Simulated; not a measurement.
# La3Ga, a composed functional with spin-orbit coupling: a self-consistent calculation at fixed positions

Program: an electronic-structure code (development build), plane waves with its own PAW datasets. The cell is strained, with displaced atoms. It was generated, and needn't be a real material.

## Input

Lengths are in Å, energies in eV and positions fractional. Keys for the starting density, mixing and convergence are left out.

```yaml
crystal:
  lattice:
    - [5.760946, 0.024967, -0.07403]
    - [0.024967, 5.805884, 0.051842]
    - [-0.07403, 0.051842, 5.586315]
  atoms:
    - { symbol: La, position: [0.023437, 0.49825, 0.463423] }
    - { symbol: La, position: [0.489202, 0.05387, 0.517224] }
    - { symbol: La, position: [0.516992, 0.438294, 0.000466] }
    - { symbol: Ga, position: [0.000315, 0.973874, 0.939344] }
kpoints:
  mp_grid: { grid: [2, 2, 2], shift: [0, 0, 0] }
magnetization:
  noncollinear: true
  spin_orbit: true
scf:
  occupations: { method: fermi_dirac }
hamiltonian:
  pseudopotentials: { kind: paw_fr }
  xc:
    exchange: pbe
    correlation: pbe
    exx: { coeff: 0.274, omega: 0.138 }
basis:
  ecutwfc: 420
```

## Result

The hybrid ran on the mesh above. Its free energy and density were then corrected to a 3×3×3 mesh, by adding the change that a PBE run showed between the two meshes.

- Free energy: -22539.9649 eV per cell, -5634.9912 eV per atom (its zero depends on the PAW datasets)
- Valence electrons: 46
- k-points at the start of the run: 8
- Spin: spinor wavefunctions, with every site's spin moment under 0.01 μB

Electrons near each atom are the smooth valence density's integral over a sphere (radii in Å: La 1.40, Ga 1.40). The spheres may overlap, only waves up to 11 Å⁻¹ are summed, and the values aren't ionic charges.

| Atom | Electrons |
|---|---|
| La 1 | 8.03 |
| La 2 | 8.08 |
| La 3 | 8.08 |
| Ga 4 | 11.53 |

Long-wave Fourier components of the smooth valence density, as its integral over the cell times exp(-iG·r), in electrons:

| h k l | d, Å | Re | Im |
|---|---|---|---|
| 0 1 0 | 5.805 | 3.63 | -3.97 |
| 1 0 0 | 5.759 | 3.67 | -0.90 |
| 0 0 1 | 5.584 | 3.19 | 3.36 |
| 1 1 0 | 4.107 | 4.54 | 5.78 |
| 1 -1 0 | 4.070 | 4.41 | -5.92 |
| 1 0 -1 | 4.063 | 4.26 | -0.15 |
| 0 1 1 | 4.062 | 3.98 | 7.20 |
| 0 1 -1 | 3.988 | 4.92 | -4.30 |
| 1 0 1 | 3.958 | 4.07 | 3.77 |
| 1 -1 -1 | 3.340 | 20.3 | -6.56 |
| 1 1 -1 | 3.318 | 22.3 | -3.18 |
| 1 1 1 | 3.300 | 21.0 | 4.85 |
| 1 -1 1 | 3.241 | 21.5 | 1.52 |
| 0 2 0 | 2.902 | 17.6 | 3.41 |

This state isn't known to be the ground state.
